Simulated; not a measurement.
# Zn2Be4Au2HfIn, r2SCAN: a self-consistent calculation at fixed positions

Program: an electronic-structure code (development build), plane waves with its own PAW datasets. The cell is a stack of two films. It was generated, and needn't be a real material.

## Input

Lengths are in Å, energies in eV and positions fractional. Keys for the starting density, mixing and convergence are left out.

```yaml
crystal:
  lattice:
    - [4.522981, -0.01892, 0.026056]
    - [2.277876, -3.988605, 0.034866]
    - [0.045322, -0.043862, 7.862772]
  atoms:
    - { symbol: Zn, position: [0.526894, 0.514986, 0.230328] }
    - { symbol: Zn, position: [0.858449, 0.845572, 0.335992] }
    - { symbol: Be, position: [0.026096, 0.016967, 0.081393] }
    - { symbol: Be, position: [0.528634, 0.009018, 0.076274] }
    - { symbol: Be, position: [0.038515, 0.511029, 0.076251] }
    - { symbol: Be, position: [0.193367, 0.180966, 0.278563] }
    - { symbol: Au, position: [0.574913, 0.674491, 0.921297] }
    - { symbol: Au, position: [0.906732, 0.009376, 0.650524] }
    - { symbol: Hf, position: [0.246522, 0.343164, 0.787787] }
    - { symbol: In, position: [0.569316, 0.689906, 0.517685] }
kpoints:
  mp_grid: { grid: [5, 5, 3], shift: [0.0, 0.5, 0.0] }
magnetization:
  spin_polarized: false
scf:
  occupations: { method: fermi_dirac }
  lower_state_search: "off"
hamiltonian:
  pseudopotentials: { kind: paw }
  xc: r2scan
basis:
  ecutwfc: 500
```

## Result

- Free energy: -54693.9248 eV per cell, -5469.3925 eV per atom (its zero depends on the PAW datasets)
- Energy extrapolated to zero smearing: -54693.8763 eV per cell
- Valence electrons: 109
- k-points at the start of the run: 38
- Spin: not polarised

Electrons near each atom are the smooth valence density's integral over a sphere (radii in Å: Zn 1.40, Be 1.31, Au 1.40, Hf 1.40, In 1.40). The spheres may overlap, only waves up to 11 Å⁻¹ are summed, and the values aren't ionic charges.

| Atom | Electrons |
|---|---|
| Zn 1 | 11.56 |
| Zn 2 | 11.67 |
| Be 3 | 2.09 |
| Be 4 | 3.14 |
| Be 5 | 2.52 |
| Be 6 | 2.01 |
| Au 7 | 18.34 |
| Au 8 | 18.05 |
| Hf 9 | 23.97 |
| In 10 | 11.77 |

Long-wave Fourier components of the smooth valence density, as its integral over the cell times exp(-iG·r), in electrons:

| h k l | d, Å | Re | Im |
|---|---|---|---|
| 0 0 1 | 7.862 | -1.08 | 22.6 |
| 0 1 0 | 3.979 | -9.51 | 11.5 |
| 1 1 0 | 3.946 | -0.50 | 0.80 |
| 0 0 2 | 3.931 | -18.6 | 9.42 |
| 1 0 0 | 3.918 | -10.8 | 5.94 |
| 0 1 1 | 3.566 | 0.60 | -3.45 |
| 1 1 1 | 3.549 | -11.8 | -21.2 |
| 0 1 -1 | 3.534 | -31.7 | -5.79 |
| 1 0 1 | 3.513 | 3.65 | -4.43 |
| 1 1 -1 | 3.505 | -4.92 | 2.79 |
| 1 0 -1 | 3.501 | -28.4 | -16.9 |
| 0 1 2 | 2.812 | -1.71 | 8.20 |
| 1 1 2 | 2.807 | 4.03 | -42.8 |
| 1 0 2 | 2.781 | -4.85 | 5.29 |

This state isn't known to be the ground state.
